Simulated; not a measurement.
# Ba2Zn2P2F2, PBE with spin-orbit coupling: a self-consistent calculation at fixed positions

Program: an electronic-structure code (development build), plane waves with its own PAW datasets. The cell matches entry 7203812 of the Crystallography Open Database, at 1.033 times its volume per atom.

## Input

Lengths are in Å, energies in eV and positions fractional. Keys for the starting density, mixing and convergence are left out.

```yaml
crystal:
  lattice:
    - [4.201762, 0.0, 0.0]
    - [0.0, 4.201762, 0.0]
    - [0.0, 0.0, 9.560783]
  atoms:
    - { symbol: Ba, position: [0.25, 0.25, 0.33177] }
    - { symbol: Ba, position: [0.75, 0.75, 0.66823] }
    - { symbol: Zn, position: [0.25, 0.75, 0.0] }
    - { symbol: Zn, position: [0.75, 0.25, 0.0] }
    - { symbol: P, position: [0.75, 0.75, 0.1491] }
    - { symbol: P, position: [0.25, 0.25, 0.8509] }
    - { symbol: F, position: [0.25, 0.75, 0.5] }
    - { symbol: F, position: [0.75, 0.25, 0.5] }
kpoints:
  mp_grid: { grid: [4, 4, 2], shift: [0.0, 0.0, 0.5] }
magnetization:
  noncollinear: true
  spin_orbit: true
scf:
  occupations: { method: fermi_dirac }
hamiltonian:
  pseudopotentials: { kind: paw_fr }
  xc: pbe
basis:
  ecutwfc: 420
```

## Result

- Free energy: -21684.5077 eV per cell, -2710.5635 eV per atom (its zero depends on the PAW datasets)
- Energy extrapolated to zero smearing: -21684.5017 eV per cell
- Valence electrons: 68
- k-points at the start of the run: 6
- Spin: spinor wavefunctions, with every site's spin moment under 0.01 μB

Electrons near each atom are the smooth valence density's integral over a sphere (radii in Å: Ba 1.40, Zn 1.40, P 1.39, F 0.96). The spheres may overlap, only waves up to 11 Å⁻¹ are summed, and the values aren't ionic charges.

| Atom | Electrons |
|---|---|
| Ba 1 | 7.35 |
| Ba 2 | 7.35 |
| Zn 3 | 11.28 |
| Zn 4 | 11.28 |
| P 5 | 4.55 |
| P 6 | 4.55 |
| F 7 | 6.71 |
| F 8 | 6.71 |

Long-wave Fourier components of the smooth valence density, as its integral over the cell times exp(-iG·r), in electrons:

| h k l | d, Å | Re | Im |
|---|---|---|---|
| 0 0 1 | 9.561 | 6.02 | 0.00 |
| 0 0 2 | 4.780 | 24.7 | 0.00 |
| 0 1 1 | 3.847 | -4.10 | 0.00 |
| 0 1 -1 | 3.847 | 4.10 | 0.00 |
| 1 0 1 | 3.847 | -4.10 | 0.00 |
| 1 0 -1 | 3.847 | 4.10 | 0.00 |
| 0 0 3 | 3.187 | 9.67 | 0.00 |
| 0 1 2 | 3.156 | 10.3 | 0.00 |
| 0 1 -2 | 3.156 | -10.3 | 0.00 |
| 1 0 2 | 3.156 | 10.3 | 0.00 |
| 1 0 -2 | 3.156 | -10.3 | 0.00 |
| 1 1 0 | 2.971 | 17.4 | 0.00 |
| 1 -1 0 | 2.971 | -17.4 | 0.00 |
| 1 1 1 | 2.837 | 6.76 | 0.00 |

This state isn't known to be the ground state.
